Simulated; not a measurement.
# YC, a composed functional: a self-consistent calculation at fixed positions

Program: an electronic-structure code (development build), plane waves with its own PAW datasets. The cell is a known structure type with other elements put in, then strained and with its atoms displaced. It was generated, and needn't be a real material.

## Input

Lengths are in Å, energies in eV and positions fractional. Keys for the starting density, mixing and convergence are left out.

```yaml
crystal:
  lattice:
    - [0.015038, 2.570576, 2.489621]
    - [2.44891, -0.014917, 2.519577]
    - [2.380555, 2.532177, 0.053437]
  atoms:
    - { symbol: "Y", position: [0.021353, 0.990699, 0.005707] }
    - { symbol: C, position: [0.505075, 0.540487, 0.495481] }
kpoints:
  mp_grid: { grid: [4, 4, 4], shift: [0, 0, 0] }
magnetization:
  spin_polarized: false
scf:
  occupations: { method: fermi_dirac }
hamiltonian:
  pseudopotentials: { kind: paw }
  xc:
    exchange: pbe
    correlation: pbe
    exx: { coeff: 0.156, omega: 0.154 }
basis:
  ecutwfc: 420
```

## Result

The hybrid ran on the mesh above. Its free energy and density were then corrected to a 6×6×6 mesh, by adding the change that a PBE run showed between the two meshes.

- Free energy: -4100.7729 eV per cell, -2050.3864 eV per atom (its zero depends on the PAW datasets)
- Valence electrons: 15
- k-points at the start of the run: 36
- Spin: not polarised

Electrons near each atom are the smooth valence density's integral over a sphere (radii in Å: Y 1.40, C 1.06). The spheres may overlap, only waves up to 11 Å⁻¹ are summed, and the values aren't ionic charges.

| Atom | Electrons |
|---|---|
| Y 1 | 9.13 |
| C 2 | 3.64 |

Long-wave Fourier components of the smooth valence density, as its integral over the cell times exp(-iG·r), in electrons:

| h k l | d, Å | Re | Im |
|---|---|---|---|
| 0 1 0 | 2.908 | 2.85 | 0.90 |
| 1 1 1 | 2.884 | 2.79 | 0.04 |
| 1 0 0 | 2.857 | 2.67 | -0.60 |
| 0 0 1 | 2.800 | 2.64 | -0.24 |
| 1 0 1 | 2.558 | 6.22 | -0.73 |
| 1 1 0 | 2.477 | 5.88 | -0.86 |
| 0 1 1 | 2.406 | 5.65 | -0.34 |
| 2 1 1 | 1.788 | 2.89 | -0.77 |
| 1 -1 0 | 1.772 | 2.84 | -0.22 |
| 0 1 -1 | 1.771 | 2.87 | -0.03 |
| 1 2 1 | 1.756 | 2.71 | -0.49 |
| 1 1 2 | 1.734 | 2.71 | -0.48 |
| 1 0 -1 | 1.697 | 2.58 | -0.22 |
| 1 -1 1 | 1.540 | 0.96 | -0.43 |

This state isn't known to be the ground state.
